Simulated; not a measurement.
# ZrSi2Cd2, r2SCAN: a self-consistent calculation at fixed positions

Program: an electronic-structure code (development build), plane waves with its own PAW datasets. The cell is a known structure type with other elements put in, at an estimated volume, with no exact symmetry. It was generated, and needn't be a real material.

## Input

Lengths are in Å, energies in eV and positions fractional. Keys for the starting density, mixing and convergence are left out.

```yaml
crystal:
  lattice:
    - [-0.05439739, 4.14277592, 0.02791176]
    - [4.05513333, -0.05439739, 0.05548796]
    - [1.92796922, 2.00777153, -5.3467616]
  atoms:
    - { symbol: Zr, position: [0.025298, 0.023454, 0.0053] }
    - { symbol: Si, position: [0.395706, 0.410477, 0.228817] }
    - { symbol: Si, position: [0.62465, 0.545845, 0.778997] }
    - { symbol: Cd, position: [0.753698, 0.24096, 0.475516] }
    - { symbol: Cd, position: [0.145457, 0.827326, 0.475304] }
kpoints:
  mp_grid: { grid: [5, 5, 4], shift: [0.5, 0.0, 0.0] }
magnetization:
  spin_polarized: false
scf:
  occupations: { method: fermi_dirac }
  lower_state_search: "off"
hamiltonian:
  pseudopotentials: { kind: paw }
  xc: r2scan
basis:
  ecutwfc: 500
```

## Result

- Free energy: -22006.5176 eV per cell, -4401.3035 eV per atom (its zero depends on the PAW datasets)
- Energy extrapolated to zero smearing: -22006.4816 eV per cell
- Valence electrons: 60
- k-points at the start of the run: 51
- Spin: not polarised

Electrons near each atom are the smooth valence density's integral over a sphere (radii in Å: Zr 1.40, Si 1.40, Cd 1.40). The spheres may overlap, only waves up to 11 Å⁻¹ are summed, and the values aren't ionic charges.

| Atom | Electrons |
|---|---|
| Zr 1 | 9.87 |
| Si 2 | 3.72 |
| Si 3 | 3.63 |
| Cd 4 | 19.33 |
| Cd 5 | 19.37 |

Long-wave Fourier components of the smooth valence density, as its integral over the cell times exp(-iG·r), in electrons:

| h k l | d, Å | Re | Im |
|---|---|---|---|
| 0 0 1 | 5.387 | -24.2 | -5.68 |
| 1 0 0 | 3.884 | 14.4 | 2.21 |
| 1 0 1 | 3.848 | -4.74 | -5.93 |
| 0 1 0 | 3.828 | 12.1 | -3.38 |
| 0 1 1 | 3.760 | -2.93 | -1.12 |
| 1 -1 0 | 2.936 | -11.1 | -11.5 |
| 1 1 1 | 2.859 | -18.2 | -8.43 |
| 1 0 -1 | 2.732 | -2.25 | -2.06 |
| 0 1 -1 | 2.725 | -0.77 | 1.95 |
| 1 0 2 | 2.695 | 12.5 | 3.67 |
| 0 0 2 | 2.693 | 27.2 | 7.32 |
| 0 1 2 | 2.652 | 12.5 | -0.41 |
| 1 -1 1 | 2.589 | 20.5 | 12.1 |
| 1 -1 -1 | 2.567 | 22.8 | 7.38 |

This state isn't known to be the ground state.
